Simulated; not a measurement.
# BiCdCl3, r2SCAN: a self-consistent calculation at fixed positions

Program: an electronic-structure code (development build), plane waves with its own PAW datasets. The cell is a crystal's, with a point defect. It was generated, and needn't be a real material.

## Input

Lengths are in Å, energies in eV and positions fractional. Keys for the starting density, mixing and convergence are left out.

```yaml
crystal:
  lattice:
    - [5.096148, 0.004241, 0.001276]
    - [0.004241, 5.10612, -0.001689]
    - [0.001276, -0.001689, 5.101666]
  atoms:
    - { symbol: Bi, position: [0.033189, 0.034076, 0.010183] }
    - { symbol: Cd, position: [0.512569, 0.500085, 0.500039] }
    - { symbol: Cl, position: [0.017265, 0.470937, 0.512143] }
    - { symbol: Cl, position: [0.443277, 0.938164, 0.555882] }
    - { symbol: Cl, position: [0.477638, 0.534694, 0.960744] }
kpoints:
  mp_grid: { grid: [4, 4, 4], shift: [0.0, 0.0, 0.0] }
magnetization:
  spin_polarized: false
scf:
  occupations: { method: cold, width: 0.0534 }
  lower_state_search: "off"
hamiltonian:
  pseudopotentials: { kind: paw }
  xc: r2scan
basis:
  ecutwfc: 500
```

## Result

- Free energy: -23931.6853 eV per cell, -4786.3371 eV per atom (its zero depends on the PAW datasets)
- Energy extrapolated to zero smearing: -23931.6859 eV per cell
- Valence electrons: 56
- k-points at the start of the run: 36
- Spin: not polarised

Electrons near each atom are the smooth valence density's integral over a sphere (radii in Å: Bi 1.40, Cd 1.40, Cl 1.28). The spheres may overlap, only waves up to 11 Å⁻¹ are summed, and the values aren't ionic charges.

| Atom | Electrons |
|---|---|
| Bi 1 | 12.52 |
| Cd 2 | 18.80 |
| Cl 3 | 6.23 |
| Cl 4 | 6.29 |
| Cl 5 | 6.26 |

Long-wave Fourier components of the smooth valence density, as its integral over the cell times exp(-iG·r), in electrons:

| h k l | d, Å | Re | Im |
|---|---|---|---|
| 0 1 0 | 5.106 | -11.5 | -0.11 |
| 0 0 1 | 5.102 | -10.8 | 2.97 |
| 1 0 0 | 5.096 | -10.8 | -4.35 |
| 0 1 -1 | 3.610 | 21.1 | -1.28 |
| 1 1 0 | 3.610 | 20.0 | -8.60 |
| 0 1 1 | 3.608 | 19.4 | -2.43 |
| 1 0 1 | 3.606 | 19.6 | -4.49 |
| 1 0 -1 | 3.605 | 18.7 | 0.95 |
| 1 -1 0 | 3.604 | 19.6 | 1.82 |
| 1 1 -1 | 2.947 | 2.14 | 0.83 |
| 1 1 1 | 2.947 | 3.41 | -0.56 |
| 1 -1 1 | 2.945 | 3.55 | 0.02 |
| 1 -1 -1 | 2.942 | 4.54 | 2.25 |
| 0 2 0 | 2.553 | 24.7 | -0.99 |

This state isn't known to be the ground state.
